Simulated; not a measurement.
# YNb5Sn6, a composed functional: a self-consistent calculation at fixed positions

Program: an electronic-structure code (development build), plane waves with its own PAW datasets. The cell is a crystal's, with a point defect. It was generated, and needn't be a real material.

## Input

Lengths are in Å, energies in eV and positions fractional. Keys for the starting density, mixing and convergence are left out.

```yaml
crystal:
  lattice:
    - [3.023454, 5.081391, -0.104154]
    - [-3.072962, 5.109974, -0.022897]
    - [-0.134259, -0.1212, 9.699512]
  atoms:
    - { symbol: "Y", position: [0.005605, 0.984782, 0.488075] }
    - { symbol: Nb, position: [0.53335, 0.480613, 0.247814] }
    - { symbol: Nb, position: [0.456852, 0.016666, 0.249005] }
    - { symbol: Nb, position: [0.997716, 0.477612, 0.231393] }
    - { symbol: Nb, position: [0.053931, 0.461294, 0.722312] }
    - { symbol: Nb, position: [0.504613, 0.495462, 0.764809] }
    - { symbol: Sn, position: [0.927928, 0.016439, 0.17552] }
    - { symbol: Sn, position: [0.933115, 0.029039, 0.817235] }
    - { symbol: Sn, position: [0.672207, 0.684842, 0.996823] }
    - { symbol: Sn, position: [0.383763, 0.333153, 0.003756] }
    - { symbol: Sn, position: [0.673856, 0.702281, 0.478915] }
    - { symbol: Sn, position: [0.349669, 0.320817, 0.497138] }
kpoints:
  mp_grid: { grid: [4, 4, 2], shift: [0.5, 0.5, 0.5] }
magnetization:
  spin_polarized: false
scf:
  occupations: { method: gaussian, width: 0.0209 }
  lower_state_search: "off"
hamiltonian:
  pseudopotentials: { kind: paw }
  xc: { exchange: { b88: 0.53, rpbe: 0.47 }, correlation: pbe }
basis:
  ecutwfc: 420
```

## Result

- Free energy: -62908.2835 eV per cell, -5242.3570 eV per atom (its zero depends on the PAW datasets)
- Energy extrapolated to zero smearing: -62908.2819 eV per cell
- Valence electrons: 160
- k-points at the start of the run: 16
- Spin: not polarised

Electrons near each atom are the smooth valence density's integral over a sphere (radii in Å: Y 1.40, Nb 1.40, Sn 1.40). The spheres may overlap, only waves up to 11 Å⁻¹ are summed, and the values aren't ionic charges.

| Atom | Electrons |
|---|---|
| Y 1 | 8.78 |
| Nb 2 | 11.37 |
| Nb 3 | 11.33 |
| Nb 4 | 11.31 |
| Nb 5 | 11.13 |
| Nb 6 | 11.22 |
| Sn 7 | 12.35 |
| Sn 8 | 12.21 |
| Sn 9 | 12.29 |
| Sn 10 | 12.35 |
| Sn 11 | 12.37 |
| Sn 12 | 12.38 |

Long-wave Fourier components of the smooth valence density, as its integral over the cell times exp(-iG·r), in electrons:

| h k l | d, Å | Re | Im |
|---|---|---|---|
| 0 0 1 | 9.695 | 2.10 | -14.8 |
| 0 1 0 | 5.253 | -18.2 | -7.88 |
| 1 0 0 | 5.207 | -7.18 | 9.11 |
| 1 1 0 | 5.094 | -3.08 | 8.02 |
| 0 0 2 | 4.847 | -10.9 | -0.46 |
| 1 0 -1 | 4.658 | -6.00 | -2.73 |
| 0 1 1 | 4.640 | -0.08 | -11.0 |
| 0 1 -1 | 4.598 | -1.33 | 7.39 |
| 1 1 -1 | 4.557 | 11.0 | -8.42 |
| 1 0 1 | 4.520 | 0.86 | 15.3 |
| 1 1 1 | 4.464 | 2.42 | 12.3 |
| 1 0 -2 | 3.614 | -13.9 | 6.25 |
| 0 1 2 | 3.582 | -0.94 | 10.7 |
| 1 1 -2 | 3.557 | -19.4 | -1.52 |

This state isn't known to be the ground state.
